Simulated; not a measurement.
# Ga2B2Sn6, a composed functional: a self-consistent calculation at fixed positions

Program: an electronic-structure code (development build), plane waves with its own PAW datasets. The cell is a known structure type with other elements put in, then strained and with its atoms displaced. It was generated, and needn't be a real material.

## Input

Lengths are in Å, energies in eV and positions fractional. Keys for the starting density, mixing and convergence are left out.

```yaml
crystal:
  lattice:
    - [2.961331, 5.156207, 0.078705]
    - [-2.808107, 5.067743, -0.008529]
    - [0.039254, -3.36603, 6.011872]
  atoms:
    - { symbol: Ga, position: [0.979551, 0.985484, 0.97629] }
    - { symbol: Ga, position: [0.497668, 0.517919, 0.514743] }
    - { symbol: B, position: [0.288437, 0.229128, 0.753255] }
    - { symbol: B, position: [0.744062, 0.714857, 0.224121] }
    - { symbol: Sn, position: [0.578746, 0.938407, 0.717727] }
    - { symbol: Sn, position: [0.271364, 0.556109, 0.732965] }
    - { symbol: Sn, position: [0.949094, 0.203775, 0.746252] }
    - { symbol: Sn, position: [0.460296, 0.042895, 0.230278] }
    - { symbol: Sn, position: [0.75345, 0.424582, 0.265409] }
    - { symbol: Sn, position: [0.086117, 0.737471, 0.238154] }
kpoints:
  mp_grid: { grid: [2, 2, 2], shift: [0, 0, 0] }
magnetization:
  spin_polarized: false
scf:
  occupations: { method: fermi_dirac, width: 0.0745 }
hamiltonian:
  pseudopotentials: { kind: paw }
  xc: { exchange: pbesol, correlation: pbesol, exx: { coeff: 0.267 } }
basis:
  ecutwfc: 420
```

## Result

The hybrid ran on the mesh above. Its free energy and density were then corrected to a 4×4×3 mesh, by adding the change that a PBEsol run showed between the two meshes.

- Free energy: -43657.0986 eV per cell, -4365.7099 eV per atom (its zero depends on the PAW datasets)
- Valence electrons: 116
- k-points at the start of the run: 8
- Spin: not polarised

Electrons near each atom are the smooth valence density's integral over a sphere (radii in Å: Ga 1.40, B 1.15, Sn 1.40). The spheres may overlap, only waves up to 11 Å⁻¹ are summed, and the values aren't ionic charges.

| Atom | Electrons |
|---|---|
| Ga 1 | 12.87 |
| Ga 2 | 12.89 |
| B 3 | 3.89 |
| B 4 | 3.89 |
| Sn 5 | 13.07 |
| Sn 6 | 12.80 |
| Sn 7 | 12.56 |
| Sn 8 | 12.73 |
| Sn 9 | 12.82 |
| Sn 10 | 12.56 |

Long-wave Fourier components of the smooth valence density, as its integral over the cell times exp(-iG·r), in electrons:

| h k l | d, Å | Re | Im |
|---|---|---|---|
| 0 0 1 | 6.033 | -2.35 | 2.74 |
| 1 0 0 | 4.940 | -2.45 | 1.72 |
| 1 1 -1 | 4.901 | 2.11 | -0.45 |
| 0 1 0 | 4.759 | 2.76 | 2.65 |
| 1 1 0 | 4.475 | 16.2 | 2.98 |
| 0 1 -1 | 4.384 | 12.8 | -4.18 |
| 1 0 -1 | 4.374 | 13.7 | -0.39 |
| 1 0 1 | 3.437 | 27.8 | 0.67 |
| 1 1 -2 | 3.366 | 18.3 | -6.41 |
| 0 1 1 | 3.311 | 27.6 | 3.52 |
| 0 0 2 | 3.016 | -32.9 | -6.39 |
| 2 1 -1 | 2.972 | -3.86 | 5.73 |
| 1 1 1 | 2.972 | -2.47 | 6.80 |
| 0 1 -2 | 2.951 | -5.00 | 1.98 |

This state isn't known to be the ground state.
